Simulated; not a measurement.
# Sr4Cu2O6, r2SCAN: a self-consistent calculation at fixed positions

Program: an electronic-structure code (development build), plane waves with its own PAW datasets. The cell matches entry 2002247 of the Crystallography Open Database, at 0.989 times its volume per atom.

## Input

Lengths are in Å, energies in eV and positions fractional. Keys for the starting density, mixing and convergence are left out.

```yaml
crystal:
  lattice:
    - [-6.3195823, 1.94847146, 1.73579321]
    - [12.63916459, -3.89694293, 3.47158643]
    - [6.3195823, 1.94847146, -1.73579321]
  atoms:
    - { symbol: Sr, position: [0.5, 0.1762, 0.8524] }
    - { symbol: Sr, position: [0.5, 0.6762, 0.8524] }
    - { symbol: Sr, position: [0.5, 0.3238, 0.1476] }
    - { symbol: Sr, position: [0.5, 0.8238, 0.1476] }
    - { symbol: Cu, position: [0.5, 0.0, 0.5] }
    - { symbol: Cu, position: [0.5, 0.5, 0.5] }
    - { symbol: O, position: [0.5, 0.077, 0.654] }
    - { symbol: O, position: [0.5, 0.577, 0.654] }
    - { symbol: O, position: [0.5, 0.423, 0.346] }
    - { symbol: O, position: [0.5, 0.923, 0.346] }
    - { symbol: O, position: [0.0, 0.0, 0.0] }
    - { symbol: O, position: [0.0, 0.5, 0.0] }
kpoints:
  mp_grid: { grid: [7, 3, 5], shift: [0.5, 0.0, 0.5] }
magnetization:
  spin_polarized: true
scf:
  occupations: { method: fermi_dirac }
hamiltonian:
  pseudopotentials: { kind: paw }
  xc: r2scan
basis:
  ecutwfc: 500
```

## Result

- Free energy: -30906.5221 eV per cell, -2575.5435 eV per atom (its zero depends on the PAW datasets)
- Energy extrapolated to zero smearing: -30906.4988 eV per cell
- Valence electrons: 114
- k-points at the start of the run: 53
- Spin: collinear, with every site's spin moment under 0.01 μB

Electrons near each atom are the smooth valence density's integral over a sphere (radii in Å: Sr 1.40, Cu 1.40, O 0.95). The spheres may overlap, only waves up to 11 Å⁻¹ are summed, and the values aren't ionic charges.

| Atom | Electrons |
|---|---|
| Sr 1 | 8.14 |
| Sr 2 | 8.14 |
| Sr 3 | 8.14 |
| Sr 4 | 8.14 |
| Cu 5 | 19.16 |
| Cu 6 | 19.16 |
| O 7 | 5.68 |
| O 8 | 5.68 |
| O 9 | 5.68 |
| O 10 | 5.68 |
| O 11 | 5.72 |
| O 12 | 5.72 |

Long-wave Fourier components of the smooth valence density, as its integral over the cell times exp(-iG·r), in electrons:

| h k l | d, Å | Re | Im |
|---|---|---|---|
| 1 -2 -1 | 6.320 | 29.5 | 0.00 |
| 0 0 1 | 3.724 | -18.8 | 0.00 |
| 1 -2 0 | 3.724 | -18.8 | 0.00 |
| 1 0 -1 | 3.348 | 38.4 | 0.00 |
| 0 2 0 | 3.348 | 38.4 | 0.00 |
| 2 -4 -2 | 3.160 | 7.92 | 0.00 |
| 1 -2 -2 | 2.861 | -18.7 | 0.00 |
| 2 -4 -1 | 2.861 | -18.7 | 0.00 |
| 2 -2 -2 | 2.679 | 34.5 | 0.00 |
| 1 -4 -1 | 2.679 | 34.5 | 0.00 |
| 0 2 -1 | 2.592 | -50.5 | 0.00 |
| 1 0 0 | 2.592 | -50.5 | 0.00 |
| 1 0 -2 | 2.398 | -8.91 | 0.00 |
| 2 -2 -1 | 2.398 | -8.91 | 0.00 |

This state isn't known to be the ground state.
